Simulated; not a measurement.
# COH4, HSE06: a self-consistent calculation at fixed positions

Program: an electronic-structure code (development build), plane waves with its own PAW datasets. The system is an isolated atom, molecule or cluster in a periodic box.

## Input

Lengths are in Å, energies in eV and positions fractional. Keys for the starting density, mixing and convergence are left out.

```yaml
crystal:
  lattice:
    - [13.483397, 0.0, 0.0]
    - [0.0, 14.388716, 0.0]
    - [0.0, 0.0, 13.738019]
  atoms:
    - { symbol: C, position: [0.50430697, 0.484070931, 0.493414388] }
    - { symbol: O, position: [0.513258027, 0.520431408, 0.574461419] }
    - { symbol: H, position: [0.433574525, 0.510716087, 0.448905152] }
    - { symbol: H, position: [0.506792639, 0.406294585, 0.487186151] }
    - { symbol: H, position: [0.566425475, 0.498416406, 0.425538581] }
    - { symbol: H, position: [0.532240194, 0.593705415, 0.560283733] }
kpoints:
  mp_grid: { grid: [1, 1, 1], shift: [0, 0, 0] }
magnetization:
  spin_polarized: false
scf:
  occupations: { method: fermi_dirac, width: 0.0841 }
hamiltonian:
  pseudopotentials: { kind: paw }
  xc: hse06
basis:
  ecutwfc: 420
```

## Result

- Free energy: -880.2187 eV per cell, -146.7031 eV per atom (its zero depends on the PAW datasets)
- Valence electrons: 14
- k-points at the start of the run: 1
- Spin: not polarised

Electrons near each atom are the smooth valence density's integral over a sphere (radii in Å: C 1.06, O 0.95, H 0.66). The spheres may overlap, only waves up to 11 Å⁻¹ are summed, and the values aren't ionic charges.

| Atom | Electrons |
|---|---|
| C 1 | 5.10 |
| O 2 | 6.11 |
| H 3 | 0.79 |
| H 4 | 0.85 |
| H 5 | 0.73 |
| H 6 | 0.77 |

Long-wave Fourier components of the smooth valence density, as its integral over the cell times exp(-iG·r), in electrons:

| h k l | d, Å | Re | Im |
|---|---|---|---|
| 0 1 0 | 14.389 | -13.4 | 0.32 |
| 0 0 1 | 13.738 | -12.8 | 2.07 |
| 1 0 0 | 13.483 | -13.5 | 0.80 |
| 0 1 1 | 9.936 | 11.7 | -2.20 |
| 0 1 -1 | 9.936 | 12.8 | 1.79 |
| 1 1 0 | 9.839 | 12.8 | -1.07 |
| 1 -1 0 | 9.839 | 13.0 | -0.45 |
| 1 0 1 | 9.623 | 12.1 | -2.78 |
| 1 0 -1 | 9.623 | 12.5 | 1.39 |
| 1 1 1 | 7.999 | -11.0 | 2.80 |
| 1 1 -1 | 7.999 | -12.4 | -1.09 |
| 1 -1 1 | 7.999 | -12.2 | 2.54 |
| 1 -1 -1 | 7.999 | -11.5 | -1.61 |
| 0 2 0 | 7.194 | 11.8 | -0.68 |

This state isn't known to be the ground state.
